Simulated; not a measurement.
# Cu4Sc4O8, PBE: a self-consistent calculation at fixed positions

Program: an electronic-structure code (development build), plane waves with its own PAW datasets. The cell matches entry 4000163 of the Crystallography Open Database, at 1.001 times its volume per atom.

## Input

Lengths are in Å, energies in eV and positions fractional. Keys for the starting density, mixing and convergence are left out.

```yaml
crystal:
  lattice:
    - [1.60996818, 2.78854752, 0.0]
    - [4.82990455, -2.78854752, 0.0]
    - [0.0, 0.0, 11.40767166]
  atoms:
    - { symbol: Cu, position: [0.0, 0.3333, 0.25], spin: 1.0 }
    - { symbol: Cu, position: [0.5, 0.8333, 0.25], spin: 1.0 }
    - { symbol: Cu, position: [0.49995, 0.16665, 0.75], spin: 1.0 }
    - { symbol: Cu, position: [0.99995, 0.66665, 0.75], spin: 1.0 }
    - { symbol: Sc, position: [0.0, 0.0, 0.0], spin: 0.0 }
    - { symbol: Sc, position: [0.5, 0.5, 0.0], spin: 0.0 }
    - { symbol: Sc, position: [0.0, 0.0, 0.5], spin: 0.0 }
    - { symbol: Sc, position: [0.5, 0.5, 0.5], spin: 0.0 }
    - { symbol: O, position: [0.0, 0.3333, 0.08955], spin: 0.0 }
    - { symbol: O, position: [0.5, 0.8333, 0.08955], spin: 0.0 }
    - { symbol: O, position: [0.49995, 0.16665, 0.58955], spin: 0.0 }
    - { symbol: O, position: [0.99995, 0.66665, 0.58955], spin: 0.0 }
    - { symbol: O, position: [0.0, 0.3333, 0.41045], spin: 0.0 }
    - { symbol: O, position: [0.5, 0.8333, 0.41045], spin: 0.0 }
    - { symbol: O, position: [5.0e-05, 0.66665, 0.91045], spin: 0.0 }
    - { symbol: O, position: [0.50005, 0.16665, 0.91045], spin: 0.0 }
kpoints:
  mp_grid: { grid: [6, 3, 2], shift: [0.0, 0.0, 0.5] }
magnetization:
  spin_polarized: true
scf:
  occupations: { method: fermi_dirac, width: 0.018 }
hamiltonian:
  pseudopotentials: { kind: paw }
  xc: pbe
total_charge: 1
basis:
  ecutwfc: 420
```

## Result

- Free energy: -39610.7023 eV per cell, -2475.6689 eV per atom (its zero depends on the PAW datasets)
- Energy extrapolated to zero smearing: -39610.6988 eV per cell
- Valence electrons: 167
- k-points at the start of the run: 18
- Spin: collinear
- Total spin moment of the cell: about 1.0 μB

Electrons near each atom are the smooth valence density's integral over a sphere (radii in Å: Cu 1.40, Sc 1.40, O 0.95). The spheres may overlap, only waves up to 11 Å⁻¹ are summed, and the values aren't ionic charges. The spin moments are the program's own, from other spheres that don't overlap.

| Atom | Electrons | Spin moment, μB |
|---|---|---|
| Cu 1 | 18.89 | 0.20 |
| Cu 2 | 18.89 | 0.20 |
| Cu 3 | 18.89 | 0.20 |
| Cu 4 | 18.89 | 0.20 |
| Sc 5 | 9.91 | 0.00 |
| Sc 6 | 9.91 | 0.00 |
| Sc 7 | 9.91 | 0.00 |
| Sc 8 | 9.91 | 0.00 |
| O 9 | 5.77 | 0.01 |
| O 10 | 5.77 | 0.01 |
| O 11 | 5.77 | 0.01 |
| O 12 | 5.77 | 0.01 |
| O 13 | 5.77 | 0.01 |
| O 14 | 5.77 | 0.01 |
| O 15 | 5.77 | 0.01 |
| O 16 | 5.77 | 0.01 |

Long-wave Fourier components of the smooth valence density, as its integral over the cell times exp(-iG·r), in electrons:

| h k l | d, Å | Re | Im |
|---|---|---|---|
| 0 0 2 | 5.704 | -14.0 | 0.00 |
| 0 0 4 | 2.852 | 59.1 | 0.00 |
| 1 -1 0 | 2.788 | -21.6 | 0.00 |
| 0 2 0 | 2.788 | -21.6 | -0.01 |
| 1 1 0 | 2.788 | -21.6 | -0.01 |
| 1 -1 1 | 2.709 | 63.2 | 0.00 |
| 1 -1 -1 | 2.709 | -63.2 | 0.00 |
| 0 2 1 | 2.709 | 63.2 | 0.02 |
| 0 2 -1 | 2.709 | -63.2 | -0.02 |
| 1 1 1 | 2.709 | -63.2 | -0.02 |
| 1 1 -1 | 2.709 | 63.2 | 0.02 |
| 1 -1 2 | 2.505 | 41.0 | 0.00 |
| 1 -1 -2 | 2.505 | 41.0 | 0.00 |
| 0 2 2 | 2.505 | 41.0 | 0.01 |

This state isn't known to be the ground state.
